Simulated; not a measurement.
# Zn13Fe, r2SCAN +U: a self-consistent calculation at fixed positions

Program: an electronic-structure code (development build), plane waves with its own PAW datasets. The cell is strained, with displaced atoms. It was generated, and needn't be a real material.

## Input

Lengths are in Å, energies in eV and positions fractional. Keys for the starting density, mixing and convergence are left out.

```yaml
crystal:
  lattice:
    - [3.597373, 3.768045, 4.001914]
    - [3.60227, -3.7765, 4.005468]
    - [3.041613, -8.9e-05, -4.007068]
  atoms:
    - { symbol: Zn, position: [0.997678, 0.986818, 0.002228] }
    - { symbol: Fe, position: [0.00681, 0.00847, 0.4931] }
    - { symbol: Zn, position: [0.59087, 0.630359, 0.9187] }
    - { symbol: Zn, position: [0.392879, 0.391445, 0.06417] }
    - { symbol: Zn, position: [0.219147, 0.215832, 0.383073] }
    - { symbol: Zn, position: [0.764736, 0.794835, 0.63954] }
    - { symbol: Zn, position: [0.36722, 0.772458, 0.31961] }
    - { symbol: Zn, position: [0.216442, 0.637965, 0.671245] }
    - { symbol: Zn, position: [0.613462, 0.210523, 0.67734] }
    - { symbol: Zn, position: [0.776131, 0.383459, 0.316909] }
    - { symbol: Zn, position: [0.344171, 0.994654, 0.81796] }
    - { symbol: Zn, position: [0.014344, 0.63735, 0.18163] }
    - { symbol: Zn, position: [0.652011, 0.017404, 0.200864] }
    - { symbol: Zn, position: [0.985424, 0.338718, 0.815744] }
kpoints:
  mp_grid: { grid: [3, 3, 4], shift: [0.5, 0.5, 0.0] }
magnetization:
  spin_polarized: false
scf:
  occupations: { method: fermi_dirac }
  lower_state_search: "off"
hamiltonian:
  pseudopotentials: { kind: paw }
  xc: r2scan
  hubbard:
    projectors: all-electron-ortho-atomic
    sites: [{ species: Fe, l: d, u_eff: 1.6 }]
basis:
  ecutwfc: 500
```

## Result

- Free energy: -47717.7224 eV per cell, -3408.4087 eV per atom (its zero depends on the PAW datasets)
- Energy extrapolated to zero smearing: -47717.6704 eV per cell
- Valence electrons: 172
- k-points at the start of the run: 19
- Spin: not polarised

Electrons near each atom are the smooth valence density's integral over a sphere (radii in Å: Zn 1.40, Fe 1.40). The spheres may overlap, only waves up to 11 Å⁻¹ are summed, and the values aren't ionic charges.

| Atom | Electrons |
|---|---|
| Zn 1 | 11.60 |
| Fe 2 | 16.04 |
| Zn 3 | 11.48 |
| Zn 4 | 11.49 |
| Zn 5 | 11.36 |
| Zn 6 | 11.33 |
| Zn 7 | 11.41 |
| Zn 8 | 11.39 |
| Zn 9 | 11.33 |
| Zn 10 | 11.25 |
| Zn 11 | 11.50 |
| Zn 12 | 11.42 |
| Zn 13 | 11.45 |
| Zn 14 | 11.43 |

Eigenvalues of the Hubbard occupation matrices (for one spin):

- Fe 2 3d: 0.71 0.73 0.76 0.77 0.78

Long-wave Fourier components of the smooth valence density, as its integral over the cell times exp(-iG·r), in electrons:

| h k l | d, Å | Re | Im |
|---|---|---|---|
| 0 1 0 | 6.147 | 13.0 | 0.47 |
| 1 0 0 | 6.137 | 8.91 | -2.20 |
| 1 1 0 | 5.288 | 11.5 | -0.53 |
| 0 0 1 | 4.941 | -1.69 | 0.46 |
| 0 1 -1 | 4.074 | -11.3 | -0.39 |
| 1 0 -1 | 4.072 | -10.7 | 2.69 |
| 1 1 -1 | 4.005 | -9.82 | 3.21 |
| 1 -1 0 | 3.772 | 4.20 | 2.11 |
| 0 1 1 | 3.661 | -14.2 | 4.11 |
| 1 0 1 | 3.658 | -11.5 | -1.58 |
| 1 1 1 | 3.313 | 0.07 | -0.71 |
| 1 2 0 | 3.196 | 3.56 | 3.26 |
| 2 1 0 | 3.192 | 3.00 | -4.85 |
| 0 2 0 | 3.073 | 1.85 | -2.69 |

This state isn't known to be the ground state.
